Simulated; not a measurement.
# Ce12Al4, PBE: a self-consistent calculation at fixed positions

Program: an electronic-structure code (development build), plane waves with its own PAW datasets. The cell matches entry 1522358 of the Crystallography Open Database, at 1.000 times its volume per atom.

## Input

Lengths are in Å, energies in eV and positions fractional. Keys for the starting density, mixing and convergence are left out.

```yaml
crystal:
  lattice:
    - [12.458, 0.0, 0.0]
    - [0.0, 5.336, 0.0]
    - [0.03702, 0.0, 6.8419]
  atoms:
    - { symbol: Ce, position: [0.652, 0.25, 0.495] }
    - { symbol: Ce, position: [0.348, 0.75, 0.505] }
    - { symbol: Ce, position: [0.19, 0.25, 0.044] }
    - { symbol: Ce, position: [0.81, 0.75, 0.956] }
    - { symbol: Ce, position: [0.435, 0.25, 0.791] }
    - { symbol: Ce, position: [0.565, 0.75, 0.209] }
    - { symbol: Al, position: [0.158, 0.25, 0.5] }
    - { symbol: Al, position: [0.842, 0.75, 0.5] }
    - { symbol: Ce, position: [0.937, 0.25, 0.218] }
    - { symbol: Ce, position: [0.063, 0.75, 0.782] }
    - { symbol: Al, position: [0.69, 0.25, 0.95] }
    - { symbol: Al, position: [0.31, 0.75, 0.05] }
    - { symbol: Ce, position: [0.402, 0.25, 0.265] }
    - { symbol: Ce, position: [0.598, 0.75, 0.735] }
    - { symbol: Ce, position: [0.929, 0.25, 0.736] }
    - { symbol: Ce, position: [0.071, 0.75, 0.264] }
kpoints:
  mp_grid: { grid: [2, 4, 3], shift: [0.0, 0.5, 0.5] }
magnetization:
  spin_polarized: false
scf:
  occupations: { method: fermi_dirac }
  lower_state_search: "off"
hamiltonian:
  pseudopotentials: { kind: paw }
  xc: pbe
basis:
  ecutwfc: 420
```

## Result

- Free energy: -81058.2536 eV per cell, -5066.1409 eV per atom (its zero depends on the PAW datasets)
- Energy extrapolated to zero smearing: -81057.1636 eV per cell
- Valence electrons: 156
- k-points at the start of the run: 8
- Spin: not polarised

Electrons near each atom are the smooth valence density's integral over a sphere (radii in Å: Ce 1.40, Al 1.40). The spheres may overlap, only waves up to 11 Å⁻¹ are summed, and the values aren't ionic charges.

| Atom | Electrons |
|---|---|
| Ce 1 | 9.43 |
| Ce 2 | 9.43 |
| Ce 3 | 9.49 |
| Ce 4 | 9.49 |
| Ce 5 | 9.44 |
| Ce 6 | 9.44 |
| Al 7 | 1.90 |
| Al 8 | 1.90 |
| Ce 9 | 9.45 |
| Ce 10 | 9.45 |
| Al 11 | 2.00 |
| Al 12 | 2.00 |
| Ce 13 | 9.56 |
| Ce 14 | 9.56 |
| Ce 15 | 9.48 |
| Ce 16 | 9.48 |

Long-wave Fourier components of the smooth valence density, as its integral over the cell times exp(-iG·r), in electrons:

| h k l | d, Å | Re | Im |
|---|---|---|---|
| 1 0 0 | 12.458 | -1.69 | 0.00 |
| 0 0 1 | 6.842 | 4.43 | 0.00 |
| 2 0 0 | 6.229 | 19.4 | 0.00 |
| 1 0 1 | 6.011 | 2.42 | 0.00 |
| 1 0 -1 | 5.983 | 22.5 | 0.00 |
| 1 1 0 | 4.905 | -4.25 | 0.00 |
| 1 -1 0 | 4.905 | 4.25 | 0.00 |
| 2 0 1 | 4.619 | -3.34 | 0.00 |
| 2 0 -1 | 4.594 | -2.97 | 0.00 |
| 0 1 1 | 4.208 | -3.69 | 0.00 |
| 0 1 -1 | 4.208 | 3.69 | 0.00 |
| 3 0 0 | 4.153 | 8.39 | 0.00 |
| 2 1 0 | 4.052 | 16.9 | 0.00 |
| 2 -1 0 | 4.052 | -16.9 | 0.00 |

This state isn't known to be the ground state.
